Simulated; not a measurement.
# Na2Au4, PBE: a self-consistent calculation at fixed positions

Program: an electronic-structure code (development build), plane waves with its own PAW datasets. The cell matches entry 1510443 of the Crystallography Open Database, at 1.001 times its volume per atom.

## Input

Lengths are in Å, energies in eV and positions fractional. Keys for the starting density, mixing and convergence are left out.

```yaml
crystal:
  lattice:
    - [0.0, 3.92667, 3.92667]
    - [3.92667, 0.0, 3.92667]
    - [3.92667, 3.92667, 0.0]
  atoms:
    - { symbol: Na, position: [0.0, 0.0, 0.0] }
    - { symbol: Na, position: [0.25, 0.25, 0.25] }
    - { symbol: Au, position: [0.625, 0.625, 0.625] }
    - { symbol: Au, position: [0.125, 0.625, 0.625] }
    - { symbol: Au, position: [0.625, 0.625, 0.125] }
    - { symbol: Au, position: [0.625, 0.125, 0.625] }
kpoints:
  mp_grid: { grid: [4, 4, 4], shift: [0.0, 0.0, 0.0] }
magnetization:
  spin_polarized: false
scf:
  occupations: { method: fermi_dirac }
  lower_state_search: "off"
hamiltonian:
  pseudopotentials: { kind: paw }
  xc: pbe
basis:
  ecutwfc: 420
```

## Result

- Free energy: -55572.3571 eV per cell, -9262.0595 eV per atom (its zero depends on the PAW datasets)
- Energy extrapolated to zero smearing: -55572.3071 eV per cell
- Valence electrons: 94
- k-points at the start of the run: 8
- Spin: not polarised

Electrons near each atom are the smooth valence density's integral over a sphere (radii in Å: Na 1.40, Au 1.40). The spheres may overlap, only waves up to 11 Å⁻¹ are summed, and the values aren't ionic charges.

| Atom | Electrons |
|---|---|
| Na 1 | 8.28 |
| Na 2 | 8.28 |
| Au 3 | 17.89 |
| Au 4 | 17.89 |
| Au 5 | 17.89 |
| Au 6 | 17.89 |

Long-wave Fourier components of the smooth valence density, as its integral over the cell times exp(-iG·r), in electrons:

| h k l | d, Å | Re | Im |
|---|---|---|---|
| 0 0 1 | 4.534 | -13.9 | 13.9 |
| 0 1 0 | 4.534 | -13.9 | 13.9 |
| 1 0 0 | 4.534 | -13.9 | 13.9 |
| 1 1 1 | 4.534 | -13.9 | -13.9 |
| 1 2 1 | 2.777 | 12.8 | 0.00 |
| 2 1 1 | 2.777 | 12.8 | 0.00 |
| 0 1 -1 | 2.777 | 12.8 | 0.00 |
| 1 0 -1 | 2.777 | 12.8 | 0.00 |
| 1 1 2 | 2.777 | 12.8 | 0.00 |
| 1 -1 0 | 2.777 | 12.8 | 0.00 |
| 1 1 -1 | 2.368 | 18.8 | -18.8 |
| 1 2 0 | 2.368 | 18.8 | 18.8 |
| 1 2 2 | 2.368 | 18.8 | -18.8 |
| 2 1 0 | 2.368 | 18.8 | 18.8 |

This state isn't known to be the ground state.
